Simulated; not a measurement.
# HoPt3, PBE: a self-consistent calculation at fixed positions

Program: an electronic-structure code (development build), plane waves with its own PAW datasets. The cell is strained, with displaced atoms. It was generated, and needn't be a real material.

## Input

Lengths are in Å, energies in eV and positions fractional. Keys for the starting density, mixing and convergence are left out.

```yaml
crystal:
  lattice:
    - [4.120732, 0.012572, -0.067403]
    - [0.012572, 4.113352, 0.049681]
    - [-0.067403, 0.049681, 4.154632]
  atoms:
    - { symbol: Ho, position: [0.024037, 0.010559, 0.997223], spin: 3.0 }
    - { symbol: Pt, position: [0.009865, 0.517464, 0.495947] }
    - { symbol: Pt, position: [0.528243, 0.99794, 0.529667] }
    - { symbol: Pt, position: [0.522926, 0.481453, 0.022518] }
kpoints:
  mp_grid: { grid: [5, 5, 4], shift: [0.5, 0.5, 0.0] }
magnetization:
  spin_polarized: true
scf:
  occupations: { method: cold, width: 0.2584 }
  lower_state_search: "off"
hamiltonian:
  pseudopotentials: { kind: paw }
  xc: pbe
basis:
  ecutwfc: 420
```

## Result

- Free energy: -48891.7088 eV per cell, -12222.9272 eV per atom (its zero depends on the PAW datasets)
- Valence electrons: 75
- Spin: collinear
- Total spin moment of the cell: about 3.9 μB

Electrons near each atom are the smooth valence density's integral over a sphere (radii in Å: Ho 1.40, Pt 1.40). The spheres may overlap, only waves up to 11 Å⁻¹ are summed, and the values aren't ionic charges. The spin moments are the program's own, from other spheres that don't overlap.

| Atom | Electrons | Spin moment, μB |
|---|---|---|
| Ho 1 | 19.09 | 3.78 |
| Pt 2 | 16.97 | 0.03 |
| Pt 3 | 16.98 | 0.03 |
| Pt 4 | 16.97 | 0.03 |

Long-wave Fourier components of the smooth valence density, as its integral over the cell times exp(-iG·r), in electrons:

| h k l | d, Å | Re | Im |
|---|---|---|---|
| 0 0 1 | 4.152 | 2.62 | 0.56 |
| 1 0 0 | 4.119 | 2.68 | 1.09 |
| 0 1 0 | 4.112 | 2.67 | -0.99 |
| 1 0 -1 | 2.973 | 2.48 | -1.17 |
| 0 1 1 | 2.958 | 2.74 | 0.56 |
| 1 1 0 | 2.920 | 2.63 | 0.41 |
| 1 -1 0 | 2.901 | 2.44 | -2.34 |
| 0 1 -1 | 2.887 | 3.06 | -7.28 |
| 1 0 1 | 2.878 | 2.26 | -2.14 |
| 1 -1 -1 | 2.424 | 36.8 | -2.02 |
| 1 1 -1 | 2.395 | 35.9 | -3.11 |
| 1 1 1 | 2.382 | 35.2 | -7.70 |
| 1 -1 1 | 2.334 | 34.0 | -6.30 |
| 0 0 2 | 2.076 | 29.3 | -3.71 |

This state isn't known to be the ground state. An open f shell has many self-consistent states, and a run often ends in a higher one.
